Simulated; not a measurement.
# Co2Yb, PBE +U: a self-consistent calculation at fixed positions

Program: an electronic-structure code (development build), plane waves with its own PAW datasets. The cell is a known structure type with other elements put in, at an estimated volume. It was generated, and needn't be a real material.

## Input

Lengths are in Å, energies in eV and positions fractional. Keys for the starting density, mixing and convergence are left out.

```yaml
crystal:
  lattice:
    - [0.0, 3.7861649, 0.0]
    - [3.7861649, 0.0, 0.0]
    - [1.89308245, 1.89308245, -4.52389021]
  atoms:
    - { symbol: Co, position: [0.75, 0.25, 0.5] }
    - { symbol: Co, position: [0.25, 0.75, 0.5] }
    - { symbol: Yb, position: [0.0, 0.0, 0.0] }
kpoints:
  mp_grid: { grid: [5, 5, 4], shift: [0.5, 0.5, 0.0] }
magnetization:
  spin_polarized: true
scf:
  occupations: { method: cold, width: 0.0157 }
hamiltonian:
  pseudopotentials: { kind: paw }
  xc: pbe
  hubbard:
    projectors: all-electron-ortho-atomic
    sites:
      - { species: Co, l: d, u_eff: 1.35 }
      - { species: Yb, l: f, u_eff: 6.77 }
basis:
  ecutwfc: 420
```

## Result

- Free energy: -24043.4552 eV per cell, -8014.4851 eV per atom (its zero depends on the PAW datasets)
- Energy extrapolated to zero smearing: -24043.4552 eV per cell
- Valence electrons: 58
- k-points at the start of the run: 51 (the crystal's symmetry wasn't imposed)
- Spin: collinear
- Total spin moment of the cell: about 3.0 μB

Electrons near each atom are the smooth valence density's integral over a sphere (radii in Å: Co 1.39, Yb 1.40). The spheres may overlap, only waves up to 11 Å⁻¹ are summed, and the values aren't ionic charges. The spin moments are the program's own, from other spheres that don't overlap.

| Atom | Electrons | Spin moment, μB |
|---|---|---|
| Co 1 | 16.29 | 1.72 |
| Co 2 | 16.29 | 1.72 |
| Yb 3 | 22.17 | -0.08 |

Long-wave Fourier components of the smooth valence density, as the integral over the cell of the density times exp(-iG·r), in electrons:

| h k l | d, Å | Re | Im |
|---|---|---|---|
| 0 0 1 | 4.524 | -9.64 | 0.00 |
| 0 1 0 | 3.493 | 17.9 | 0.03 |
| 0 1 1 | 3.493 | 17.9 | -0.03 |
| 1 0 0 | 3.493 | 17.9 | 0.03 |
| 1 0 1 | 3.493 | 17.9 | -0.03 |
| 1 1 1 | 2.677 | -8.05 | 0.00 |
| 1 -1 0 | 2.677 | -8.05 | 0.00 |
| 0 1 2 | 2.359 | 14.0 | 0.00 |
| 0 1 -1 | 2.359 | 14.0 | 0.00 |
| 1 0 2 | 2.359 | 14.0 | 0.00 |
| 1 0 -1 | 2.359 | 14.0 | 0.00 |
| 1 1 0 | 2.304 | 35.1 | -0.01 |
| 1 1 2 | 2.304 | 35.1 | 0.01 |
| 1 -1 1 | 2.304 | 35.1 | 0.01 |

This state isn't known to be the ground state.
